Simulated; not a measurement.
# SnCo2Mn, a composed functional: a self-consistent calculation at fixed positions

Program: an electronic-structure code (development build), plane waves with its own PAW datasets. The cell is a known structure type with other elements put in, at an estimated volume. It was generated, and needn't be a real material.

## Input

Lengths are in Å, energies in eV and positions fractional. Keys for the starting density, mixing and convergence are left out.

```yaml
crystal:
  lattice:
    - [0.0, 3.00167526, 3.00167526]
    - [3.00167526, 0.0, 3.00167526]
    - [3.00167526, 3.00167526, 0.0]
  atoms:
    - { symbol: Sn, position: [0.5, 0.5, 0.5] }
    - { symbol: Co, position: [0.25, 0.25, 0.25] }
    - { symbol: Co, position: [0.75, 0.75, 0.75] }
    - { symbol: Mn, position: [0.0, 0.0, 0.0] }
kpoints:
  mp_grid: { grid: [5, 5, 5], shift: [0.0, 0.0, 0.0] }
magnetization:
  spin_polarized: false
scf:
  occupations: { method: fermi_dirac, width: 0.1354 }
  lower_state_search: "off"
hamiltonian:
  pseudopotentials: { kind: paw }
  xc: { exchange: pbe, correlation: vwn5 }
basis:
  ecutwfc: 420
```

## Result

- Free energy: -20316.6406 eV per cell, -5079.1602 eV per atom (its zero depends on the PAW datasets)
- Energy extrapolated to zero smearing: -20316.3013 eV per cell
- Valence electrons: 63
- k-points at the start of the run: 10
- Spin: not polarised

Electrons near each atom are the smooth valence density's integral over a sphere (radii in Å: Sn 1.40, Co 1.39, Mn 1.40). The spheres may overlap, only waves up to 11 Å⁻¹ are summed, and the values aren't ionic charges.

| Atom | Electrons |
|---|---|
| Sn 1 | 12.68 |
| Co 2 | 16.88 |
| Co 3 | 16.88 |
| Mn 4 | 14.64 |

Long-wave Fourier components of the smooth valence density, as its integral over the cell times exp(-iG·r), in electrons:

| h k l | d, Å | Re | Im |
|---|---|---|---|
| 1 1 1 | 3.466 | 2.17 | 0.00 |
| 0 0 1 | 3.466 | 2.17 | 0.00 |
| 0 1 0 | 3.466 | 2.17 | 0.00 |
| 1 0 0 | 3.466 | 2.17 | 0.00 |
| 0 1 1 | 3.002 | -6.72 | 0.00 |
| 1 0 1 | 3.002 | -6.72 | 0.00 |
| 1 1 0 | 3.002 | -6.72 | 0.00 |
| 1 2 1 | 2.123 | 33.8 | 0.00 |
| 2 1 1 | 2.123 | 33.8 | 0.00 |
| 0 1 -1 | 2.123 | 33.8 | 0.00 |
| 1 0 -1 | 2.123 | 33.8 | 0.00 |
| 1 1 2 | 2.123 | 33.8 | 0.00 |
| 1 -1 0 | 2.123 | 33.8 | 0.00 |
| 0 1 2 | 1.810 | 2.19 | 0.00 |

This state isn't known to be the ground state.
